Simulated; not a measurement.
# Hg4Lu4, PBE: a self-consistent calculation at fixed positions

Program: an electronic-structure code (development build), plane waves with its own PAW datasets. The cell is strained, with displaced atoms. It was generated, and needn't be a real material.

## Input

Lengths are in Å, energies in eV and positions fractional. Keys for the starting density, mixing and convergence are left out.

```yaml
crystal:
  lattice:
    - [3.59524, 3.592368, -3.599676]
    - [-3.608665, 3.609301, 3.603184]
    - [3.594435, -0.004959, 3.593913]
  atoms:
    - { symbol: Hg, position: [0.992751, 0.007462, 0.986374] }
    - { symbol: Hg, position: [0.510451, 0.509298, 0.001557] }
    - { symbol: Hg, position: [0.747542, 0.255419, 0.509361] }
    - { symbol: Hg, position: [0.249255, 0.740592, 0.517991] }
    - { symbol: Lu, position: [0.252675, 0.236382, 0.481488] }
    - { symbol: Lu, position: [0.759836, 0.761184, 0.496217] }
    - { symbol: Lu, position: [0.519819, 0.030599, 0.994682] }
    - { symbol: Lu, position: [0.009161, 0.494437, 0.034603] }
kpoints:
  mp_grid: { grid: [3, 3, 4], shift: [0.5, 0.5, 0.5] }
magnetization:
  spin_polarized: false
scf:
  occupations: { method: fermi_dirac }
  lower_state_search: "off"
hamiltonian:
  pseudopotentials: { kind: paw }
  xc: pbe
basis:
  ecutwfc: 420
```

## Result

- Free energy: -114186.8718 eV per cell, -14273.3590 eV per atom (its zero depends on the PAW datasets)
- Energy extrapolated to zero smearing: -114186.7872 eV per cell
- Valence electrons: 180
- k-points at the start of the run: 18
- Spin: not polarised

Electrons near each atom are the smooth valence density's integral over a sphere (radii in Å: Hg 1.40, Lu 1.40). The spheres may overlap, only waves up to 11 Å⁻¹ are summed, and the values aren't ionic charges.

| Atom | Electrons |
|---|---|
| Hg 1 | 18.77 |
| Hg 2 | 18.75 |
| Hg 3 | 18.78 |
| Hg 4 | 18.74 |
| Lu 5 | 22.82 |
| Lu 6 | 22.82 |
| Lu 7 | 22.84 |
| Lu 8 | 22.83 |

Long-wave Fourier components of the smooth valence density, as its integral over the cell times exp(-iG·r), in electrons:

| h k l | d, Å | Re | Im |
|---|---|---|---|
| 0 1 0 | 5.890 | 1.44 | -4.81 |
| 1 0 0 | 5.871 | 0.96 | 3.38 |
| 1 -1 0 | 5.093 | 0.00 | 0.04 |
| 0 0 1 | 5.083 | -0.29 | -2.74 |
| 0 1 -1 | 3.851 | 0.96 | -10.2 |
| 1 0 -1 | 3.846 | 0.28 | 6.25 |
| 0 1 1 | 3.845 | -4.13 | 1.63 |
| 1 0 1 | 3.840 | -2.45 | -0.60 |
| 1 1 0 | 3.601 | -17.1 | 6.36 |
| 1 -1 1 | 3.598 | -17.6 | 2.75 |
| 1 -1 -1 | 3.598 | -17.7 | 3.91 |
| 1 -2 0 | 3.075 | 7.46 | -5.85 |
| 2 -1 0 | 3.067 | 0.40 | 4.39 |
| 0 2 0 | 2.945 | -0.89 | -8.88 |

This state isn't known to be the ground state.
